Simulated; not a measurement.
# CeCo2B2, HSE06: a self-consistent calculation at fixed positions

Program: an electronic-structure code (development build), plane waves with its own PAW datasets. The cell is a known structure type with other elements put in, then strained and with its atoms displaced. It was generated, and needn't be a real material.

## Input

Lengths are in Å, energies in eV and positions fractional. Keys for the starting density, mixing and convergence are left out.

```yaml
crystal:
  lattice:
    - [-0.013318, 3.536759, 0.012206]
    - [3.631128, -0.013318, 0.024915]
    - [1.773711, 1.744479, -5.156377]
  atoms:
    - { symbol: Ce, position: [0.995866, 0.013728, 0.008058] }
    - { symbol: Co, position: [0.748838, 0.225535, 0.531512] }
    - { symbol: Co, position: [0.234666, 0.758378, 0.496717] }
    - { symbol: B, position: [0.370619, 0.383501, 0.25175] }
    - { symbol: B, position: [0.58267, 0.606037, 0.753163] }
kpoints:
  mp_grid: { grid: [3, 3, 2], shift: [0, 0, 0] }
magnetization:
  spin_polarized: false
scf:
  occupations: { method: fermi_dirac }
hamiltonian:
  pseudopotentials: { kind: paw }
  xc: hse06
basis:
  ecutwfc: 420
```

## Result

The hybrid ran on the mesh above. Its free energy and density were then corrected to a 5×5×4 mesh, by adding the change that a PBE run showed between the two meshes.

- Free energy: -17138.0836 eV per cell, -3427.6167 eV per atom (its zero depends on the PAW datasets)
- Valence electrons: 52
- k-points at the start of the run: 10
- Spin: not polarised

Electrons near each atom are the smooth valence density's integral over a sphere (radii in Å: Ce 1.40, Co 1.39, B 1.15). The spheres may overlap, only waves up to 11 Å⁻¹ are summed, and the values aren't ionic charges.

| Atom | Electrons |
|---|---|
| Ce 1 | 9.31 |
| Co 2 | 17.01 |
| Co 3 | 17.00 |
| B 4 | 2.61 |
| B 5 | 2.67 |

Long-wave Fourier components of the smooth valence density, as its integral over the cell times exp(-iG·r), in electrons:

| h k l | d, Å | Re | Im |
|---|---|---|---|
| 0 0 1 | 5.175 | -21.9 | 2.27 |
| 0 1 0 | 3.441 | 5.77 | -0.44 |
| 0 1 1 | 3.412 | 3.50 | -0.81 |
| 1 0 0 | 3.354 | 4.02 | -0.19 |
| 1 0 1 | 3.340 | -0.73 | -0.26 |
| 0 0 2 | 2.587 | 23.3 | -4.27 |
| 1 -1 0 | 2.543 | -17.7 | 0.55 |
| 1 1 1 | 2.524 | -18.0 | -0.32 |
| 0 1 -1 | 2.518 | -0.58 | -0.73 |
| 0 1 2 | 2.484 | 1.63 | -0.21 |
| 1 0 -1 | 2.478 | 5.43 | 0.60 |
| 1 0 2 | 2.461 | 10.0 | -0.79 |
| 1 -1 1 | 2.287 | 22.8 | -1.67 |
| 1 1 0 | 2.281 | 23.7 | 2.08 |

This state isn't known to be the ground state.
